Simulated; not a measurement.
# Lu2Si2Au2, PBE: a self-consistent calculation at fixed positions

Program: an electronic-structure code (development build), plane waves with its own PAW datasets. The cell is strained, with displaced atoms. It was generated, and needn't be a real material.

## Input

Lengths are in Å, energies in eV and positions fractional. Keys for the starting density, mixing and convergence are left out.

```yaml
crystal:
  lattice:
    - [2.172034, 3.807242, -0.020347]
    - [-2.103837, 3.767868, 0.009685]
    - [-0.05033, -0.010317, 7.09592]
  atoms:
    - { symbol: Lu, position: [0.09131, 0.962117, 0.005474] }
    - { symbol: Lu, position: [0.916683, 0.103073, 0.48821] }
    - { symbol: Si, position: [0.290251, 0.244371, 0.297535] }
    - { symbol: Si, position: [0.327733, 0.333059, 0.70372] }
    - { symbol: Au, position: [0.615513, 0.677634, 0.254626] }
    - { symbol: Au, position: [0.611822, 0.66209, 0.770914] }
kpoints:
  mp_grid: { grid: [5, 5, 3], shift: [0.0, 0.0, 0.5] }
magnetization:
  spin_polarized: false
scf:
  occupations: { method: gaussian, width: 0.018 }
  lower_state_search: "off"
hamiltonian:
  pseudopotentials: { kind: paw }
  xc: pbe
basis:
  ecutwfc: 420
```

## Result

- Free energy: -57036.4244 eV per cell, -9506.0707 eV per atom (its zero depends on the PAW datasets)
- Energy extrapolated to zero smearing: -57036.4242 eV per cell
- Valence electrons: 96
- k-points at the start of the run: 38
- Spin: not polarised

Electrons near each atom are the smooth valence density's integral over a sphere (radii in Å: Lu 1.40, Si 1.40, Au 1.40). The spheres may overlap, only waves up to 11 Å⁻¹ are summed, and the values aren't ionic charges.

| Atom | Electrons |
|---|---|
| Lu 1 | 23.00 |
| Lu 2 | 23.18 |
| Si 3 | 4.05 |
| Si 4 | 3.53 |
| Au 5 | 18.31 |
| Au 6 | 18.13 |

Long-wave Fourier components of the smooth valence density, as the integral over the cell of the density times exp(-iG·r), in electrons:

| h k l | d, Å | Re | Im |
|---|---|---|---|
| 0 0 1 | 7.095 | -0.08 | -2.62 |
| 1 1 0 | 3.787 | 28.9 | -34.0 |
| 1 0 0 | 3.752 | 10.6 | 13.9 |
| 0 1 0 | 3.694 | 19.8 | 13.5 |
| 0 0 2 | 3.548 | 8.55 | 5.77 |
| 1 1 -1 | 3.345 | 0.68 | -5.72 |
| 1 1 1 | 3.337 | -1.43 | -5.26 |
| 1 0 -1 | 3.336 | -1.68 | -15.2 |
| 1 0 1 | 3.298 | -0.74 | -19.4 |
| 0 1 1 | 3.291 | 2.43 | 13.6 |
| 0 1 -1 | 3.262 | 2.80 | 20.4 |
| 1 0 -2 | 2.596 | 45.5 | -11.4 |
| 1 1 -2 | 2.592 | 31.5 | 11.1 |
| 1 1 2 | 2.586 | 38.2 | 12.2 |

This state isn't known to be the ground state.
